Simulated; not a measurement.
# Al4Th2, PBE: a self-consistent calculation at fixed positions

Program: an electronic-structure code (development build), plane waves with its own PAW datasets. The cell is strained, with displaced atoms. It was generated, and needn't be a real material.

## Input

Lengths are in Å, energies in eV and positions fractional. Keys for the starting density, mixing and convergence are left out.

```yaml
crystal:
  lattice:
    - [4.315503, -0.034623, 0.013154]
    - [-2.187736, 3.779438, -0.037617]
    - [0.024954, -0.067991, 8.171675]
  atoms:
    - { symbol: Al, position: [0.288821, 0.618803, 0.258223] }
    - { symbol: Al, position: [0.377019, 0.668793, 0.72336] }
    - { symbol: Al, position: [0.701047, 0.359183, 0.284279] }
    - { symbol: Al, position: [0.670775, 0.419746, 0.747244] }
    - { symbol: Th, position: [0.981212, 0.956775, 0.992834] }
    - { symbol: Th, position: [0.036858, 0.982096, 0.498183] }
kpoints:
  mp_grid: { grid: [5, 5, 3], shift: [0.0, 0.0, 0.5] }
magnetization:
  spin_polarized: false
scf:
  occupations: { method: gaussian, width: 0.0122 }
  lower_state_search: "off"
hamiltonian:
  pseudopotentials: { kind: paw }
  xc: pbe
basis:
  ecutwfc: 420
```

## Result

- Free energy: -28617.2569 eV per cell, -4769.5428 eV per atom (its zero depends on the PAW datasets)
- Energy extrapolated to zero smearing: -28617.2569 eV per cell
- Valence electrons: 36
- k-points at the start of the run: 38
- Spin: not polarised

Electrons near each atom are the smooth valence density's integral over a sphere (radii in Å: Al 1.40, Th 1.40). The spheres may overlap, only waves up to 11 Å⁻¹ are summed, and the values aren't ionic charges.

| Atom | Electrons |
|---|---|
| Al 1 | 2.41 |
| Al 2 | 2.49 |
| Al 3 | 2.43 |
| Al 4 | 2.54 |
| Th 5 | 8.49 |
| Th 6 | 8.64 |

Long-wave Fourier components of the smooth valence density, as the integral over the cell of the density times exp(-iG·r), in electrons:

| h k l | d, Å | Re | Im |
|---|---|---|---|
| 0 0 1 | 8.171 | -1.14 | 0.38 |
| 0 0 2 | 4.085 | 7.53 | 0.95 |
| 1 -1 0 | 3.769 | 9.43 | -2.79 |
| 0 1 0 | 3.761 | 7.79 | 2.51 |
| 1 0 0 | 3.717 | 8.93 | -0.43 |
| 1 -1 1 | 3.440 | 0.44 | 1.86 |
| 0 1 -1 | 3.438 | 0.53 | 0.60 |
| 1 -1 -1 | 3.405 | 0.22 | -0.04 |
| 0 1 1 | 3.396 | -0.46 | 0.86 |
| 1 0 -1 | 3.388 | 0.47 | 2.09 |
| 1 0 1 | 3.380 | -0.06 | 1.14 |
| 0 1 -2 | 2.790 | 7.08 | 0.76 |
| 1 -1 2 | 2.789 | 6.74 | -1.28 |
| 1 0 -2 | 2.754 | 6.72 | -0.78 |

This state isn't known to be the ground state.
